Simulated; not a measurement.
# GeLuAu, a composed functional: a self-consistent calculation at fixed positions

Program: an electronic-structure code (development build), plane waves with its own PAW datasets. The cell is a known structure type with other elements put in, then strained and with its atoms displaced. It was generated, and needn't be a real material.

## Input

Lengths are in Å, energies in eV and positions fractional. Keys for the starting density, mixing and convergence are left out.

```yaml
crystal:
  lattice:
    - [-0.067144, 3.146423, 3.13202]
    - [3.137453, -0.054209, 3.119085]
    - [3.113587, 3.109621, -0.030343]
  atoms:
    - { symbol: Ge, position: [0.970906, 0.003362, 0.018] }
    - { symbol: Lu, position: [0.488979, 0.511549, 0.501667] }
    - { symbol: Au, position: [0.231348, 0.261357, 0.282357] }
kpoints:
  mp_grid: { grid: [5, 5, 5], shift: [0.0, 0.0, 0.0] }
magnetization:
  spin_polarized: false
scf:
  occupations: { method: tetrahedron }
  lower_state_search: "off"
hamiltonian:
  pseudopotentials: { kind: paw }
  xc: { exchange: { rpbe: 0.34, pbe: 0.66 }, correlation: pbe }
basis:
  ecutwfc: 420
```

## Result

- Free energy: -32189.4752 eV per cell, -10729.8251 eV per atom (its zero depends on the PAW datasets)
- Valence electrons: 58
- k-points at the start of the run: 63
- Spin: not polarised

Electrons near each atom are the smooth valence density's integral over a sphere (radii in Å: Ge 1.40, Lu 1.40, Au 1.40). The spheres may overlap, only waves up to 11 Å⁻¹ are summed, and the values aren't ionic charges.

| Atom | Electrons |
|---|---|
| Ge 1 | 13.01 |
| Lu 2 | 23.11 |
| Au 3 | 18.17 |

Long-wave Fourier components of the smooth valence density, as the integral over the cell of the density times exp(-iG·r), in electrons:

| h k l | d, Å | Re | Im |
|---|---|---|---|
| 1 0 0 | 3.684 | -6.86 | -12.9 |
| 0 1 0 | 3.664 | -9.23 | -12.4 |
| 0 0 1 | 3.627 | -11.1 | -14.3 |
| 1 1 1 | 3.581 | -6.12 | 14.0 |
| 0 1 1 | 3.158 | 15.8 | 0.52 |
| 1 0 1 | 3.154 | 15.4 | 2.79 |
| 1 1 0 | 3.140 | 15.3 | 0.99 |
| 1 -1 0 | 2.265 | 30.1 | 5.19 |
| 1 0 -1 | 2.242 | 29.4 | 6.06 |
| 0 1 -1 | 2.232 | 30.0 | 0.95 |
| 2 1 1 | 2.219 | 29.7 | 2.22 |
| 1 2 1 | 2.212 | 29.5 | -2.85 |
| 1 1 2 | 2.200 | 29.1 | -3.72 |
| 1 -1 -1 | 1.925 | -7.74 | 6.33 |

This state isn't known to be the ground state.
